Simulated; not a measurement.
# Ti4O6, r2SCAN +U: a self-consistent calculation at fixed positions

Program: an electronic-structure code (development build), plane waves with its own PAW datasets. The cell is strained, with displaced atoms. It was generated, and needn't be a real material.

## Input

Lengths are in Å, energies in eV and positions fractional. Keys for the starting density, mixing and convergence are left out.

```yaml
crystal:
  lattice:
    - [5.57359052, 0.0272207, -0.03812467]
    - [3.07223841, 4.69199024, -0.03512864]
    - [3.02766087, 1.65555314, 4.34001943]
  atoms:
    - { symbol: Ti, position: [0.09948337, 0.11828358, 0.09311743] }
    - { symbol: Ti, position: [0.40145486, 0.39564274, 0.3954361] }
    - { symbol: Ti, position: [0.89441736, 0.90328998, 0.88777508] }
    - { symbol: Ti, position: [0.58794003, 0.59474694, 0.60193711] }
    - { symbol: O, position: [0.70233601, 0.80457215, 0.23672087] }
    - { symbol: O, position: [0.24602548, 0.69866588, 0.80480079] }
    - { symbol: O, position: [0.80681695, 0.26764698, 0.68082738] }
    - { symbol: O, position: [0.31267592, 0.2028358, 0.74415429] }
    - { symbol: O, position: [0.74243877, 0.30382686, 0.20162311] }
    - { symbol: O, position: [0.19254025, 0.7533435, 0.29879348] }
kpoints:
  mp_grid: { grid: [4, 4, 4], shift: [0.0, 0.5, 0.5] }
magnetization:
  spin_polarized: true
  magnetic_field: -5.95
scf:
  occupations: { method: fermi_dirac, width: 0.0632 }
hamiltonian:
  pseudopotentials: { kind: paw }
  xc: r2scan
  hubbard:
    projectors: all-electron-ortho-atomic
    sites: [{ species: Ti, l: d, u_eff: 2.51 }]
basis:
  ecutwfc: 500
```

## Result

- Free energy: -13414.2943 eV per cell, -1341.4294 eV per atom (its zero depends on the PAW datasets)
- Energy extrapolated to zero smearing: -13414.2943 eV per cell
- Valence electrons: 84
- k-points at the start of the run: 32
- Spin: collinear
- Total spin moment of the cell: about 0.0 μB

Electrons near each atom are the smooth valence density's integral over a sphere (radii in Å: Ti 1.40, O 0.95). The spheres may overlap, only waves up to 11 Å⁻¹ are summed, and the values aren't ionic charges. The spin moments are the program's own, from other spheres that don't overlap.

| Atom | Electrons | Spin moment, μB |
|---|---|---|
| Ti 1 | 14.39 | 0.28 |
| Ti 2 | 14.96 | -0.21 |
| Ti 3 | 14.54 | -0.27 |
| Ti 4 | 14.94 | 0.21 |
| O 5 | 6.20 | 0.01 |
| O 6 | 6.32 | 0.01 |
| O 7 | 6.31 | 0.00 |
| O 8 | 6.29 | 0.00 |
| O 9 | 6.34 | 0.00 |
| O 10 | 6.15 | -0.01 |

Long-wave Fourier components of the smooth valence density, as its integral over the cell times exp(-iG·r), in electrons:

| h k l | d, Å | Re | Im |
|---|---|---|---|
| 1 1 1 | 4.655 | -1.96 | 0.30 |
| 0 1 0 | 4.382 | -1.20 | -1.37 |
| 0 0 1 | 4.366 | -0.24 | 0.41 |
| 1 0 0 | 4.362 | -0.63 | -0.06 |
| 1 1 0 | 3.878 | 19.3 | 0.57 |
| 0 1 1 | 3.834 | 18.6 | 0.79 |
| 1 0 1 | 3.814 | 19.4 | 0.23 |
| 1 2 1 | 2.798 | -30.7 | -0.73 |
| 2 1 1 | 2.780 | -29.4 | -0.60 |
| 1 1 2 | 2.766 | -30.3 | -1.69 |
| 0 1 -1 | 2.663 | 17.8 | 0.35 |
| 1 0 -1 | 2.660 | 17.0 | -0.20 |
| 1 -1 0 | 2.647 | 17.3 | 0.13 |
| 2 2 1 | 2.405 | 1.47 | 1.71 |

This state isn't known to be the ground state.
